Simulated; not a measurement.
# Pb2Ti2O6, PBE: a self-consistent calculation at fixed positions

Program: an electronic-structure code (development build), plane waves with its own PAW datasets. The cell matches entry 9011191 of the Crystallography Open Database, at 0.999 times its volume per atom.

## Input

Lengths are in Å, energies in eV and positions fractional. Keys for the starting density, mixing and convergence are left out.

```yaml
crystal:
  lattice:
    - [3.89719126, 3.89719126, 0.0]
    - [3.89719126, -3.89719126, 0.0]
    - [0.0, 0.0, 4.16506693]
  atoms:
    - { symbol: Pb, position: [0.0, 0.0, 0.0] }
    - { symbol: Pb, position: [0.5, 0.5, 0.0] }
    - { symbol: Ti, position: [0.0, 0.5, 0.541], spin: 1.0 }
    - { symbol: Ti, position: [0.5, 0.0, 0.541], spin: 1.0 }
    - { symbol: O, position: [0.0, 0.5, 0.1148] }
    - { symbol: O, position: [0.5, 0.0, 0.1148] }
    - { symbol: O, position: [0.25, 0.25, 0.6208] }
    - { symbol: O, position: [0.75, 0.75, 0.6208] }
    - { symbol: O, position: [0.25, 0.75, 0.6208] }
    - { symbol: O, position: [0.75, 0.25, 0.6208] }
kpoints:
  mp_grid: { grid: [3, 3, 4], shift: [0.5, 0.5, 0.0] }
magnetization:
  spin_polarized: true
scf:
  occupations: { method: fermi_dirac }
hamiltonian:
  pseudopotentials: { kind: paw }
  xc: pbe
basis:
  ecutwfc: 420
```

## Result

- Free energy: -32224.9003 eV per cell, -3222.4900 eV per atom (its zero depends on the PAW datasets)
- Energy extrapolated to zero smearing: -32224.9002 eV per cell
- Valence electrons: 88
- k-points at the start of the run: 9
- Spin: collinear, with every site's spin moment under 0.01 μB

Electrons near each atom are the smooth valence density's integral over a sphere (radii in Å: Pb 1.40, Ti 1.40, O 0.95). The spheres may overlap, only waves up to 11 Å⁻¹ are summed, and the values aren't ionic charges.

| Atom | Electrons |
|---|---|
| Pb 1 | 11.84 |
| Pb 2 | 11.84 |
| Ti 3 | 12.02 |
| Ti 4 | 12.02 |
| O 5 | 5.69 |
| O 6 | 5.69 |
| O 7 | 5.71 |
| O 8 | 5.71 |
| O 9 | 5.71 |
| O 10 | 5.71 |

Long-wave Fourier components of the smooth valence density, as its integral over the cell times exp(-iG·r), in electrons:

| h k l | d, Å | Re | Im |
|---|---|---|---|
| 0 0 1 | 4.165 | -5.04 | 11.9 |
| 1 1 0 | 3.897 | -8.68 | 0.00 |
| 1 -1 0 | 3.897 | -8.68 | 0.00 |
| 1 1 1 | 2.846 | 20.9 | 2.22 |
| 1 1 -1 | 2.846 | 20.9 | -2.22 |
| 1 -1 1 | 2.846 | 20.9 | 2.22 |
| 1 -1 -1 | 2.846 | 20.9 | -2.22 |
| 0 2 0 | 2.756 | 18.5 | 0.00 |
| 2 0 0 | 2.756 | 18.5 | 0.00 |
| 2 0 1 | 2.298 | 15.7 | -11.9 |
| 2 0 -1 | 2.298 | 15.7 | 11.9 |
| 0 2 1 | 2.298 | 15.7 | -11.9 |
| 0 2 -1 | 2.298 | 15.7 | 11.9 |
| 0 0 2 | 2.083 | 19.4 | -24.2 |

This state isn't known to be the ground state.
